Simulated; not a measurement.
# K2Se2Na2, a composed functional: a self-consistent calculation at fixed positions

Program: an electronic-structure code (development build), plane waves with its own PAW datasets. The cell is a known structure type with other elements put in, at an estimated volume. It was generated, and needn't be a real material.

## Input

Lengths are in Å, energies in eV and positions fractional. Keys for the starting density, mixing and convergence are left out.

```yaml
crystal:
  lattice:
    - [4.881169, 0.0, 0.0]
    - [0.0, 4.881169, 0.0]
    - [0.0, 0.0, 7.910624]
  atoms:
    - { symbol: K, position: [0.25, 0.25, 0.65] }
    - { symbol: K, position: [0.75, 0.75, 0.35] }
    - { symbol: Se, position: [0.25, 0.25, 0.21] }
    - { symbol: Se, position: [0.75, 0.75, 0.79] }
    - { symbol: Na, position: [0.75, 0.25, 0.0] }
    - { symbol: Na, position: [0.25, 0.75, 0.0] }
kpoints:
  mp_grid: { grid: [2, 2, 1], shift: [0, 0, 0] }
magnetization:
  spin_polarized: false
scf:
  occupations: { method: gaussian, width: 0.2649 }
hamiltonian:
  pseudopotentials: { kind: paw }
  xc: { exchange: pbe, correlation: pbe, exx: { coeff: 0.21 } }
basis:
  ecutwfc: 420
```

## Result

The hybrid ran on the mesh above. Its free energy and density were then corrected to a 4×4×3 mesh, by adding the change that a PBE run showed between the two meshes.

- Free energy: -16998.2583 eV per cell, -2833.0431 eV per atom (its zero depends on the PAW datasets)
- Valence electrons: 68
- k-points at the start of the run: 3
- Spin: not polarised

Electrons near each atom are the smooth valence density's integral over a sphere (radii in Å: K 1.40, Se 1.40, Na 1.40). The spheres may overlap, only waves up to 11 Å⁻¹ are summed, and the values aren't ionic charges.

| Atom | Electrons |
|---|---|
| K 1 | 7.82 |
| K 2 | 7.82 |
| Se 3 | 15.00 |
| Se 4 | 15.00 |
| Na 5 | 8.28 |
| Na 6 | 8.28 |

Long-wave Fourier components of the smooth valence density, as the integral over the cell of the density times exp(-iG·r), in electrons:

| h k l | d, Å | Re | Im |
|---|---|---|---|
| 0 0 1 | 7.911 | 15.0 | 0.00 |
| 0 1 1 | 4.154 | -15.2 | 0.00 |
| 0 1 -1 | 4.154 | 15.2 | 0.00 |
| 1 0 1 | 4.154 | -15.2 | 0.00 |
| 1 0 -1 | 4.154 | 15.2 | 0.00 |
| 0 0 2 | 3.955 | -11.7 | 0.00 |
| 1 1 0 | 3.451 | -21.1 | 0.00 |
| 1 -1 0 | 3.451 | 21.1 | 0.00 |
| 1 1 1 | 3.163 | 14.2 | 0.00 |
| 1 1 -1 | 3.163 | 14.2 | 0.00 |
| 1 -1 1 | 3.163 | -14.2 | 0.00 |
| 1 -1 -1 | 3.163 | -14.2 | 0.00 |
| 0 1 2 | 3.073 | -20.5 | 0.00 |
| 0 1 -2 | 3.073 | 20.5 | 0.00 |

This state isn't known to be the ground state.
